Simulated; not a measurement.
# BH2, a composed functional: a self-consistent calculation at fixed positions

Program: an electronic-structure code (development build), plane waves with its own PAW datasets. The system is an isolated atom, molecule or cluster in a periodic box.

## Input

Lengths are in Å, energies in eV and positions fractional. Keys for the starting density, mixing and convergence are left out.

```yaml
crystal:
  lattice:
    - [10.430118, 0.0, 0.0]
    - [0.0, 8.914103, 0.0]
    - [0.0, 0.0, 9.576466]
  atoms:
    - { symbol: B, position: [0.49128394, 0.461771091, 0.483112217], spin: 1.0 }
    - { symbol: H, position: [0.41064334, 0.538228909, 0.459805128] }
    - { symbol: H, position: [0.58935666, 0.507584167, 0.540194872] }
kpoints:
  mp_grid: { grid: [1, 1, 1], shift: [0, 0, 0] }
magnetization:
  spin_polarized: true
scf:
  occupations: { method: fermi_dirac }
hamiltonian:
  pseudopotentials: { kind: paw }
  xc:
    exchange: pbe
    correlation: pbe
    exx: { coeff: 0.352, omega: 0.253 }
basis:
  ecutwfc: 420
```

## Result

- Free energy: -184.4858 eV per cell, -61.4953 eV per atom (its zero depends on the PAW datasets)
- Valence electrons: 5
- k-points at the start of the run: 1
- Spin: collinear
- Total spin moment of the cell: about 1.0 μB

Electrons near each atom are the smooth valence density's integral over a sphere (radii in Å: B 1.15, H 0.66). The spheres may overlap, only waves up to 11 Å⁻¹ are summed, and the values aren't ionic charges. The spin moments are the program's own, from other spheres that don't overlap.

| Atom | Electrons | Spin moment, μB |
|---|---|---|
| B 1 | 2.78 | 0.09 |
| H 2 | 0.87 | 0.01 |
| H 3 | 0.76 | 0.01 |

Long-wave Fourier components of the smooth valence density, as its integral over the cell times exp(-iG·r), in electrons:

| h k l | d, Å | Re | Im |
|---|---|---|---|
| 1 0 0 | 10.430 | -4.41 | -0.14 |
| 0 0 1 | 9.576 | -4.63 | -0.30 |
| 0 1 0 | 8.914 | -4.46 | -0.41 |
| 1 0 1 | 7.054 | 3.78 | 0.40 |
| 1 0 -1 | 7.054 | 4.39 | -0.15 |
| 1 1 0 | 6.776 | 4.00 | 0.52 |
| 1 -1 0 | 6.776 | 3.86 | -0.29 |
| 0 1 1 | 6.525 | 4.08 | 0.61 |
| 0 1 -1 | 6.525 | 4.20 | 0.12 |
| 1 1 1 | 5.532 | -3.37 | -0.70 |
| 1 1 -1 | 5.532 | -4.06 | -0.22 |
| 1 -1 1 | 5.532 | -3.36 | 0.05 |
| 1 -1 -1 | 5.532 | -3.81 | 0.47 |
| 2 0 0 | 5.215 | 2.96 | 0.23 |

This state isn't known to be the ground state.
